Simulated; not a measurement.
# Br6Cr2Cs2Cl, PBE: a self-consistent calculation at fixed positions

Program: an electronic-structure code (development build), plane waves with its own PAW datasets. The cell is a crystal's, with a point defect. It was generated, and needn't be a real material.

## Input

Lengths are in Å, energies in eV and positions fractional. Keys for the starting density, mixing and convergence are left out.

```yaml
crystal:
  lattice:
    - [3.918767, 6.609398, 0.029562]
    - [-3.969373, 6.638616, 0.089238]
    - [-0.051167, 0.058809, 6.756934]
  atoms:
    - { symbol: Br, position: [0.157115, 0.641993, 0.278207] }
    - { symbol: Br, position: [0.333047, 0.829302, 0.78066] }
    - { symbol: Br, position: [0.114158, 0.152252, 0.289441] }
    - { symbol: Br, position: [0.889506, 0.300349, 0.76829] }
    - { symbol: Br, position: [0.676402, 0.156673, 0.251964] }
    - { symbol: Br, position: [0.810328, 0.804032, 0.737439] }
    - { symbol: Cr, position: [0.00421, 0.969156, 0.979397] }
    - { symbol: Cr, position: [0.000866, 0.993461, 0.495622] }
    - { symbol: Cs, position: [0.294852, 0.354333, 0.757733] }
    - { symbol: Cs, position: [0.639449, 0.673588, 0.230285] }
    - { symbol: Cl, position: [0.582487, 0.639127, 0.755815] }
kpoints:
  mp_grid: { grid: [3, 3, 3], shift: [0.5, 0.5, 0.0] }
magnetization:
  spin_polarized: false
scf:
  occupations: { method: fermi_dirac }
  lower_state_search: "off"
hamiltonian:
  pseudopotentials: { kind: paw }
  xc: pbe
basis:
  ecutwfc: 420
```

## Result

- Free energy: -35875.4662 eV per cell, -3261.4060 eV per atom (its zero depends on the PAW datasets)
- Energy extrapolated to zero smearing: -35875.1965 eV per cell
- Valence electrons: 95
- k-points at the start of the run: 14
- Spin: not polarised

Electrons near each atom are the smooth valence density's integral over a sphere (radii in Å: Br 1.40, Cr 1.40, Cs 1.40, Cl 1.28). The spheres may overlap, only waves up to 11 Å⁻¹ are summed, and the values aren't ionic charges.

| Atom | Electrons |
|---|---|
| Br 1 | 6.04 |
| Br 2 | 6.93 |
| Br 3 | 6.18 |
| Br 4 | 6.13 |
| Br 5 | 6.04 |
| Br 6 | 6.08 |
| Cr 7 | 12.83 |
| Cr 8 | 13.04 |
| Cs 9 | 6.68 |
| Cs 10 | 6.68 |
| Cl 11 | 6.87 |

Long-wave Fourier components of the smooth valence density, as its integral over the cell times exp(-iG·r), in electrons:

| h k l | d, Å | Re | Im |
|---|---|---|---|
| 0 1 0 | 6.799 | 19.8 | 8.13 |
| 0 0 1 | 6.756 | 0.05 | 7.31 |
| 1 0 0 | 6.755 | 22.8 | 2.02 |
| 1 1 0 | 6.623 | 24.4 | -5.69 |
| 0 1 1 | 4.846 | -4.42 | -0.50 |
| 1 0 -1 | 4.786 | -2.87 | 2.94 |
| 1 1 1 | 4.771 | 5.15 | -2.37 |
| 1 0 1 | 4.768 | -1.80 | -1.31 |
| 0 1 -1 | 4.740 | 2.50 | 5.60 |
| 1 1 -1 | 4.688 | -4.73 | 1.57 |
| 1 -1 0 | 3.944 | 26.6 | 5.42 |
| 1 2 0 | 3.865 | 25.3 | 2.93 |
| 2 1 0 | 3.841 | 23.8 | 3.44 |
| 1 -1 -1 | 3.428 | 0.90 | -7.11 |

This state isn't known to be the ground state.
